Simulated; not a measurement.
# Cu2Ag2Se2, PBE0: a self-consistent calculation at fixed positions

Program: an electronic-structure code (development build), plane waves with its own PAW datasets. The cell is strained, with displaced atoms. It was generated, and needn't be a real material.

## Input

Lengths are in Å, energies in eV and positions fractional. Keys for the starting density, mixing and convergence are left out.

```yaml
crystal:
  lattice:
    - [4.234687, 0.103034, 0.087189]
    - [0.102155, 3.86061, -0.01815]
    - [0.134022, -0.028139, 6.324853]
  atoms:
    - { symbol: Cu, position: [0.249949, 0.722936, 0.101256] }
    - { symbol: Cu, position: [0.756788, 0.256346, 0.885652] }
    - { symbol: Ag, position: [0.231567, 0.240867, 0.445285] }
    - { symbol: Ag, position: [0.723207, 0.770722, 0.545899] }
    - { symbol: Se, position: [0.247807, 0.269411, 0.870413] }
    - { symbol: Se, position: [0.754743, 0.765296, 0.112247] }
kpoints:
  mp_grid: { grid: [3, 3, 2], shift: [0, 0, 0] }
magnetization:
  spin_polarized: false
scf:
  occupations: { method: fermi_dirac }
hamiltonian:
  pseudopotentials: { kind: paw }
  xc: pbe0
basis:
  ecutwfc: 420
```

## Result

The hybrid ran on the mesh above. Its free energy and density were then corrected to a 4×5×3 mesh, by adding the change that a PBE run showed between the two meshes.

- Free energy: -39373.2240 eV per cell, -6562.2040 eV per atom (its zero depends on the PAW datasets)
- Valence electrons: 108
- k-points at the start of the run: 10
- Spin: not polarised

Electrons near each atom are the smooth valence density's integral over a sphere (radii in Å: Cu 1.40, Ag 1.40, Se 1.40). The spheres may overlap, only waves up to 11 Å⁻¹ are summed, and the values aren't ionic charges.

| Atom | Electrons |
|---|---|
| Cu 1 | 19.32 |
| Cu 2 | 19.32 |
| Ag 3 | 17.93 |
| Ag 4 | 17.91 |
| Se 5 | 15.61 |
| Se 6 | 15.58 |

Long-wave Fourier components of the smooth valence density, as the integral over the cell of the density times exp(-iG·r), in electrons:

| h k l | d, Å | Re | Im |
|---|---|---|---|
| 0 0 1 | 6.321 | 16.0 | 1.38 |
| 1 0 0 | 4.228 | 0.47 | -0.13 |
| 0 1 0 | 3.857 | -0.91 | -0.28 |
| 1 0 1 | 3.584 | -10.0 | -0.95 |
| 1 0 -1 | 3.447 | 13.1 | 0.81 |
| 0 1 -1 | 3.308 | -31.4 | 1.74 |
| 0 1 1 | 3.277 | 21.2 | 0.97 |
| 0 0 2 | 3.160 | 28.6 | 1.82 |
| 1 1 0 | 2.925 | -17.2 | 1.17 |
| 1 -1 0 | 2.780 | 15.8 | 8.73 |
| 1 1 1 | 2.676 | 30.3 | 5.77 |
| 1 1 -1 | 2.633 | 26.8 | 4.26 |
| 1 0 2 | 2.584 | 5.70 | 2.86 |
| 1 -1 1 | 2.578 | -27.6 | -1.47 |

This state isn't known to be the ground state.
